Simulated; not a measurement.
# NaBr, a composed functional: a self-consistent calculation at fixed positions

Program: an electronic-structure code (development build), plane waves with its own PAW datasets. The cell matches entry 9007466 of the Crystallography Open Database, at 0.992 times its volume per atom.

## Input

Lengths are in Å, energies in eV and positions fractional. Keys for the starting density, mixing and convergence are left out.

```yaml
crystal:
  lattice:
    - [0.0, 2.99125255, 2.99125255]
    - [2.99125255, 0.0, 2.99125255]
    - [2.99125255, 2.99125255, 0.0]
  atoms:
    - { symbol: Na, position: [0.0, 0.0, 0.0] }
    - { symbol: Br, position: [0.5, 0.5, 0.5] }
kpoints:
  mp_grid: { grid: [5, 5, 5], shift: [0.0, 0.0, 0.0] }
magnetization:
  spin_polarized: false
scf:
  occupations: { method: fermi_dirac }
  lower_state_search: "off"
hamiltonian:
  pseudopotentials: { kind: paw }
  xc: { exchange: { rpw86: 0.71, pbe: 0.29 }, correlation: lda }
basis:
  ecutwfc: 420
```

## Result

- Free energy: -4355.2618 eV per cell, -2177.6309 eV per atom (its zero depends on the PAW datasets)
- Energy extrapolated to zero smearing: -4355.2618 eV per cell
- Valence electrons: 16
- k-points at the start of the run: 10
- Spin: not polarised

Electrons near each atom are the smooth valence density's integral over a sphere (radii in Å: Na 1.40, Br 1.40). The spheres may overlap, only waves up to 11 Å⁻¹ are summed, and the values aren't ionic charges.

| Atom | Electrons |
|---|---|
| Na 1 | 8.22 |
| Br 2 | 6.15 |

Long-wave Fourier components of the smooth valence density, as its integral over the cell times exp(-iG·r), in electrons:

| h k l | d, Å | Re | Im |
|---|---|---|---|
| 0 1 0 | 3.454 | 3.32 | 0.00 |
| 1 0 0 | 3.454 | 3.32 | 0.00 |
| 0 0 1 | 3.454 | 3.32 | 0.00 |
| 1 1 1 | 3.454 | 3.32 | 0.00 |
| 0 1 1 | 2.991 | 9.54 | 0.00 |
| 1 0 1 | 2.991 | 9.54 | 0.00 |
| 1 1 0 | 2.991 | 9.54 | 0.00 |
| 1 -1 0 | 2.115 | 6.56 | 0.00 |
| 0 1 -1 | 2.115 | 6.56 | 0.00 |
| 1 0 -1 | 2.115 | 6.56 | 0.00 |
| 1 2 1 | 2.115 | 6.56 | 0.00 |
| 2 1 1 | 2.115 | 6.56 | 0.00 |
| 1 1 2 | 2.115 | 6.56 | 0.00 |
| 1 -1 1 | 1.804 | 4.56 | 0.00 |

This state isn't known to be the ground state.
